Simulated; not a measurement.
# Lu2Au4O8, PBE: a self-consistent calculation at fixed positions

Program: an electronic-structure code (development build), plane waves with its own PAW datasets. The cell is a known structure type with other elements put in, then strained and with its atoms displaced. It was generated, and needn't be a real material.

## Input

Lengths are in Å, energies in eV and positions fractional. Keys for the starting density, mixing and convergence are left out.

```yaml
crystal:
  lattice:
    - [-0.157909, 5.781215, 0.072001]
    - [6.131307, -0.157909, 0.119783]
    - [2.88623, 2.751262, -4.904819]
  atoms:
    - { symbol: Lu, position: [0.390844, 0.143548, 0.759005] }
    - { symbol: Lu, position: [0.603702, 0.915434, 0.214634] }
    - { symbol: Au, position: [0.479299, 0.468249, 0.994045] }
    - { symbol: Au, position: [0.989228, 0.470132, 0.511118] }
    - { symbol: Au, position: [0.97042, 0.496503, 0.003613] }
    - { symbol: Au, position: [0.018839, 0.012853, 0.451034] }
    - { symbol: O, position: [0.379033, 0.53179, 0.280005] }
    - { symbol: O, position: [0.975725, 0.254047, 0.870841] }
    - { symbol: O, position: [0.764317, 0.177964, 0.315821] }
    - { symbol: O, position: [0.694305, 0.835633, 0.856143] }
    - { symbol: O, position: [0.630349, 0.513965, 0.668323] }
    - { symbol: O, position: [0.065674, 0.735627, 0.139679] }
    - { symbol: O, position: [0.218033, 0.828354, 0.632251] }
    - { symbol: O, position: [0.349408, 0.115978, 0.135217] }
kpoints:
  mp_grid: { grid: [4, 4, 4], shift: [0.0, 0.0, 0.5] }
magnetization:
  spin_polarized: false
scf:
  occupations: { method: fermi_dirac }
  lower_state_search: "off"
hamiltonian:
  pseudopotentials: { kind: paw }
  xc: pbe
basis:
  ecutwfc: 420
```

## Result

- Free energy: -86593.3432 eV per cell, -6185.2388 eV per atom (its zero depends on the PAW datasets)
- Energy extrapolated to zero smearing: -86593.2420 eV per cell
- Valence electrons: 174
- k-points at the start of the run: 32
- Spin: not polarised

Electrons near each atom are the smooth valence density's integral over a sphere (radii in Å: Lu 1.40, Au 1.40, O 0.95). The spheres may overlap, only waves up to 11 Å⁻¹ are summed, and the values aren't ionic charges.

| Atom | Electrons |
|---|---|
| Lu 1 | 22.76 |
| Lu 2 | 23.00 |
| Au 3 | 19.00 |
| Au 4 | 18.27 |
| Au 5 | 18.30 |
| Au 6 | 18.27 |
| O 7 | 5.76 |
| O 8 | 5.71 |
| O 9 | 5.75 |
| O 10 | 5.59 |
| O 11 | 5.91 |
| O 12 | 5.60 |
| O 13 | 5.64 |
| O 14 | 5.94 |

Long-wave Fourier components of the smooth valence density, as its integral over the cell times exp(-iG·r), in electrons:

| h k l | d, Å | Re | Im |
|---|---|---|---|
| 0 1 0 | 5.317 | 1.04 | -11.1 |
| 0 1 1 | 5.128 | 0.50 | -10.4 |
| 1 0 0 | 5.057 | -2.86 | -0.80 |
| 0 0 1 | 4.997 | 11.2 | -4.60 |
| 1 0 1 | 4.944 | -12.1 | 0.78 |
| 1 -1 0 | 4.317 | -8.36 | -4.04 |
| 1 1 1 | 4.092 | -6.04 | 2.19 |
| 1 -1 1 | 3.282 | 33.1 | 7.84 |
| 1 -1 -1 | 3.252 | -30.8 | -7.24 |
| 1 1 0 | 3.239 | -26.9 | 0.68 |
| 1 1 2 | 3.097 | 24.8 | 1.13 |
| 0 2 1 | 3.061 | 11.6 | -12.5 |
| 0 1 -1 | 2.977 | -31.8 | 9.07 |
| 1 0 -1 | 2.918 | -35.7 | 4.05 |

This state isn't known to be the ground state.
